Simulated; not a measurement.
# NaFCO, PBE: a self-consistent calculation at fixed positions

Program: an electronic-structure code (development build), plane waves with its own PAW datasets. The system is an isolated atom, molecule or cluster in a periodic box.

## Input

Lengths are in Å, energies in eV and positions fractional. Keys for the starting density, mixing and convergence are left out.

```yaml
crystal:
  lattice:
    - [14.457282, 0.0, 0.0]
    - [0.0, 12.349617, 0.0]
    - [0.0, 0.0, 16.749692]
  atoms:
    - { symbol: Na, position: [0.478972492, 0.503363152, 0.462580821] }
    - { symbol: F, position: [0.410554197, 0.519377979, 0.354364602] }
    - { symbol: C, position: [0.5504085, 0.490810369, 0.585324645] }
    - { symbol: O, position: [0.589445803, 0.480622021, 0.645635398] }
kpoints:
  mp_grid: { grid: [1, 1, 1], shift: [0.0, 0.0, 0.0] }
magnetization:
  spin_polarized: false
scf:
  occupations: { method: gaussian, width: 0.0718 }
  lower_state_search: "off"
hamiltonian:
  pseudopotentials: { kind: paw }
  xc: pbe
basis:
  ecutwfc: 420
```

## Result

- Free energy: -3111.3285 eV per cell, -777.8321 eV per atom (its zero depends on the PAW datasets)
- Energy extrapolated to zero smearing: -3111.3284 eV per cell
- Valence electrons: 26
- k-points at the start of the run: 1
- Spin: not polarised

Electrons near each atom are the smooth valence density's integral over a sphere (radii in Å: Na 1.40, F 0.96, C 1.06, O 0.95). The spheres may overlap, only waves up to 11 Å⁻¹ are summed, and the values aren't ionic charges.

| Atom | Electrons |
|---|---|
| Na 1 | 8.38 |
| F 2 | 6.63 |
| C 3 | 4.59 |
| O 4 | 5.90 |

Long-wave Fourier components of the smooth valence density, as its integral over the cell times exp(-iG·r), in electrons:

| h k l | d, Å | Re | Im |
|---|---|---|---|
| 0 0 1 | 16.750 | -19.6 | -1.38 |
| 1 0 0 | 14.457 | -23.2 | -0.84 |
| 0 1 0 | 12.350 | -25.3 | 0.17 |
| 1 0 1 | 10.944 | 11.3 | 1.88 |
| 1 0 -1 | 10.944 | 24.3 | -0.62 |
| 0 1 1 | 9.940 | 20.6 | 1.25 |
| 0 1 -1 | 9.940 | 17.7 | -1.49 |
| 1 1 0 | 9.390 | 23.6 | 0.69 |
| 1 -1 0 | 9.390 | 21.7 | 0.98 |
| 0 0 2 | 8.375 | 5.55 | 2.16 |
| 1 1 1 | 8.191 | -12.9 | -1.83 |
| 1 1 -1 | 8.191 | -23.1 | 0.78 |
| 1 -1 1 | 8.191 | -9.29 | -1.93 |
| 1 -1 -1 | 8.191 | -24.3 | 0.46 |

This state isn't known to be the ground state.
